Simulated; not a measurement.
# O6Tl6Ti, a composed functional: a self-consistent calculation at fixed positions

Program: an electronic-structure code (development build), plane waves with its own PAW datasets. The cell is a known structure type with other elements put in, at an estimated volume. It was generated, and needn't be a real material.

## Input

Lengths are in Å, energies in eV and positions fractional. Keys for the starting density, mixing and convergence are left out.

```yaml
crystal:
  lattice:
    - [4.636535, 2.676908, 3.01908]
    - [-4.636535, 2.676908, 3.01908]
    - [0.0, -5.353807, 3.01908]
  atoms:
    - { symbol: O, position: [0.28648, 0.95303, 0.11821] }
    - { symbol: O, position: [0.11821, 0.28648, 0.95303] }
    - { symbol: O, position: [0.95303, 0.11821, 0.28648] }
    - { symbol: O, position: [0.71352, 0.04697, 0.88179] }
    - { symbol: O, position: [0.88179, 0.71352, 0.04697] }
    - { symbol: O, position: [0.04697, 0.88179, 0.71352] }
    - { symbol: Tl, position: [0.15165, 0.28572, 0.57163] }
    - { symbol: Tl, position: [0.57163, 0.15165, 0.28572] }
    - { symbol: Tl, position: [0.28572, 0.57163, 0.15165] }
    - { symbol: Tl, position: [0.84835, 0.71428, 0.42837] }
    - { symbol: Tl, position: [0.42837, 0.84835, 0.71428] }
    - { symbol: Tl, position: [0.71428, 0.42837, 0.84835] }
    - { symbol: Ti, position: [0.0, 0.0, 0.0] }
kpoints:
  mp_grid: { grid: [3, 3, 3], shift: [0.5, 0.5, 0.5] }
magnetization:
  spin_polarized: false
scf:
  occupations: { method: fermi_dirac }
  lower_state_search: "off"
hamiltonian:
  pseudopotentials: { kind: paw }
  xc: { exchange: r2scan, correlation: pbe }
basis:
  ecutwfc: 500
```

## Result

- Free energy: -74653.1894 eV per cell, -5742.5530 eV per atom (its zero depends on the PAW datasets)
- Energy extrapolated to zero smearing: -74653.0936 eV per cell
- Valence electrons: 126
- k-points at the start of the run: 6
- Spin: not polarised

Electrons near each atom are the smooth valence density's integral over a sphere (radii in Å: O 0.95, Tl 1.40, Ti 1.40). The spheres may overlap, only waves up to 11 Å⁻¹ are summed, and the values aren't ionic charges.

| Atom | Electrons |
|---|---|
| O 1 | 5.77 |
| O 2 | 5.77 |
| O 3 | 5.77 |
| O 4 | 5.77 |
| O 5 | 5.77 |
| O 6 | 5.77 |
| Tl 7 | 11.33 |
| Tl 8 | 11.33 |
| Tl 9 | 11.33 |
| Tl 10 | 11.33 |
| Tl 11 | 11.33 |
| Tl 12 | 11.33 |
| Ti 13 | 12.65 |

Long-wave Fourier components of the smooth valence density, as its integral over the cell times exp(-iG·r), in electrons:

| h k l | d, Å | Re | Im |
|---|---|---|---|
| 0 0 1 | 6.009 | 15.0 | 0.00 |
| 0 1 0 | 6.009 | 15.0 | 0.00 |
| 1 0 0 | 6.009 | 15.0 | 0.00 |
| 1 -1 0 | 4.636 | 6.48 | 0.00 |
| 0 1 -1 | 4.636 | 6.48 | 0.00 |
| 1 0 -1 | 4.636 | 6.48 | 0.00 |
| 0 1 1 | 3.945 | 2.14 | 0.00 |
| 1 0 1 | 3.945 | 2.14 | 0.00 |
| 1 1 0 | 3.945 | 2.14 | 0.00 |
| 1 -1 1 | 3.671 | -0.71 | 0.00 |
| 1 -1 -1 | 3.671 | -0.71 | 0.00 |
| 1 1 -1 | 3.671 | -0.71 | 0.00 |
| 1 1 1 | 3.019 | 31.4 | 0.00 |
| 0 0 2 | 3.004 | -1.28 | 0.00 |

This state isn't known to be the ground state.
